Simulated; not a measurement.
# Gd2Zn2, r2SCAN: a self-consistent calculation at fixed positions

Program: an electronic-structure code (development build), plane waves with its own PAW datasets. The cell is strained, with displaced atoms. It was generated, and needn't be a real material.

## Input

Lengths are in Å, energies in eV and positions fractional. Keys for the starting density, mixing and convergence are left out.

```yaml
crystal:
  lattice:
    - [7.460398, 0.001986, -0.015047]
    - [0.000993, 3.733563, 0.004025]
    - [-0.007524, 0.004025, 3.75611]
  atoms:
    - { symbol: Gd, position: [0.018486, 0.002646, 0.003165] }
    - { symbol: Gd, position: [0.513197, 0.033119, 0.974016] }
    - { symbol: Zn, position: [0.238868, 0.485318, 0.47899] }
    - { symbol: Zn, position: [0.744209, 0.460606, 0.577938] }
kpoints:
  mp_grid: { grid: [3, 5, 5], shift: [0.0, 0.5, 0.0] }
magnetization:
  spin_polarized: false
scf:
  occupations: { method: fermi_dirac }
  lower_state_search: standard
hamiltonian:
  pseudopotentials: { kind: paw }
  xc: r2scan
basis:
  ecutwfc: 500
```

## Result

- Free energy: -25328.9748 eV per cell, -6332.2437 eV per atom (its zero depends on the PAW datasets)
- Energy extrapolated to zero smearing: -25328.8446 eV per cell
- Valence electrons: 60
- k-points at the start of the run: 38
- Spin: not polarised

Electrons near each atom are the smooth valence density's integral over a sphere (radii in Å: Gd 1.40, Zn 1.40). The spheres may overlap, only waves up to 11 Å⁻¹ are summed, and the values aren't ionic charges.

| Atom | Electrons |
|---|---|
| Gd 1 | 15.82 |
| Gd 2 | 15.81 |
| Zn 3 | 11.18 |
| Zn 4 | 11.19 |

Long-wave Fourier components of the smooth valence density, as its integral over the cell times exp(-iG·r), in electrons:

| h k l | d, Å | Re | Im |
|---|---|---|---|
| 1 0 0 | 7.460 | 0.32 | -0.52 |
| 0 0 1 | 3.756 | 6.82 | 5.01 |
| 0 1 0 | 3.734 | 5.82 | -5.97 |
| 2 0 0 | 3.730 | 5.36 | -6.92 |
| 1 0 -1 | 3.360 | 5.40 | 2.91 |
| 1 0 1 | 3.349 | -5.83 | -1.75 |
| 1 1 0 | 3.340 | 1.45 | 2.01 |
| 1 -1 0 | 3.338 | -1.65 | -2.37 |
| 2 0 -1 | 2.652 | 32.5 | -0.78 |
| 0 1 1 | 2.651 | 34.0 | -0.90 |
| 0 1 -1 | 2.645 | 31.7 | 1.57 |
| 2 0 1 | 2.641 | 33.1 | -3.43 |
| 2 1 0 | 2.639 | 32.8 | -1.45 |
| 2 -1 0 | 2.638 | 34.0 | -2.58 |

This state isn't known to be the ground state.
